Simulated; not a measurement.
# Ce2Si2Os2, r2SCAN: a self-consistent calculation at fixed positions

Program: an electronic-structure code (development build), plane waves with its own PAW datasets. The cell matches entry 1536483 of the Crystallography Open Database, at 0.998 times its volume per atom.

## Input

Lengths are in Å, energies in eV and positions fractional. Keys for the starting density, mixing and convergence are left out.

```yaml
crystal:
  lattice:
    - [4.15645618, 0.0, 0.0]
    - [0.0, 4.15645618, 0.0]
    - [0.0, 0.0, 6.93875337]
  atoms:
    - { symbol: Ce, position: [0.25, 0.25, 0.679] }
    - { symbol: Ce, position: [0.75, 0.75, 0.321] }
    - { symbol: Si, position: [0.25, 0.25, 0.175] }
    - { symbol: Si, position: [0.75, 0.75, 0.825] }
    - { symbol: Os, position: [0.75, 0.25, 0.0] }
    - { symbol: Os, position: [0.25, 0.75, 0.0] }
kpoints:
  mp_grid: { grid: [4, 4, 3], shift: [0.5, 0.5, 0.0] }
magnetization:
  spin_polarized: false
scf:
  occupations: { method: methfessel_paxton, width: 0.0614 }
  lower_state_search: standard
hamiltonian:
  pseudopotentials: { kind: paw }
  xc: r2scan
basis:
  ecutwfc: 500
```

## Result

- Free energy: -37256.7550 eV per cell, -6209.4592 eV per atom (its zero depends on the PAW datasets)
- Energy extrapolated to zero smearing: -37256.7556 eV per cell
- Valence electrons: 64
- k-points at the start of the run: 6
- Spin: not polarised

Electrons near each atom are the smooth valence density's integral over a sphere (radii in Å: Ce 1.40, Si 1.40, Os 1.40). The spheres may overlap, only waves up to 11 Å⁻¹ are summed, and the values aren't ionic charges.

| Atom | Electrons |
|---|---|
| Ce 1 | 9.38 |
| Ce 2 | 9.38 |
| Si 3 | 4.02 |
| Si 4 | 4.02 |
| Os 5 | 15.25 |
| Os 6 | 15.25 |

Long-wave Fourier components of the smooth valence density, as its integral over the cell times exp(-iG·r), in electrons:

| h k l | d, Å | Re | Im |
|---|---|---|---|
| 0 0 1 | 6.939 | 23.2 | 0.00 |
| 0 1 1 | 3.566 | 7.67 | 0.00 |
| 0 1 -1 | 3.566 | -7.67 | 0.00 |
| 1 0 1 | 3.566 | 7.67 | 0.00 |
| 1 0 -1 | 3.566 | -7.67 | 0.00 |
| 0 0 2 | 3.469 | 11.5 | 0.00 |
| 1 1 0 | 2.939 | 7.13 | 0.00 |
| 1 -1 0 | 2.939 | -7.13 | 0.00 |
| 1 1 1 | 2.706 | 18.8 | 0.00 |
| 1 1 -1 | 2.706 | 18.8 | 0.00 |
| 1 -1 1 | 2.706 | -18.8 | 0.00 |
| 1 -1 -1 | 2.706 | -18.8 | 0.00 |
| 0 1 2 | 2.663 | -6.60 | 0.00 |
| 0 1 -2 | 2.663 | 6.60 | 0.00 |

This state isn't known to be the ground state.
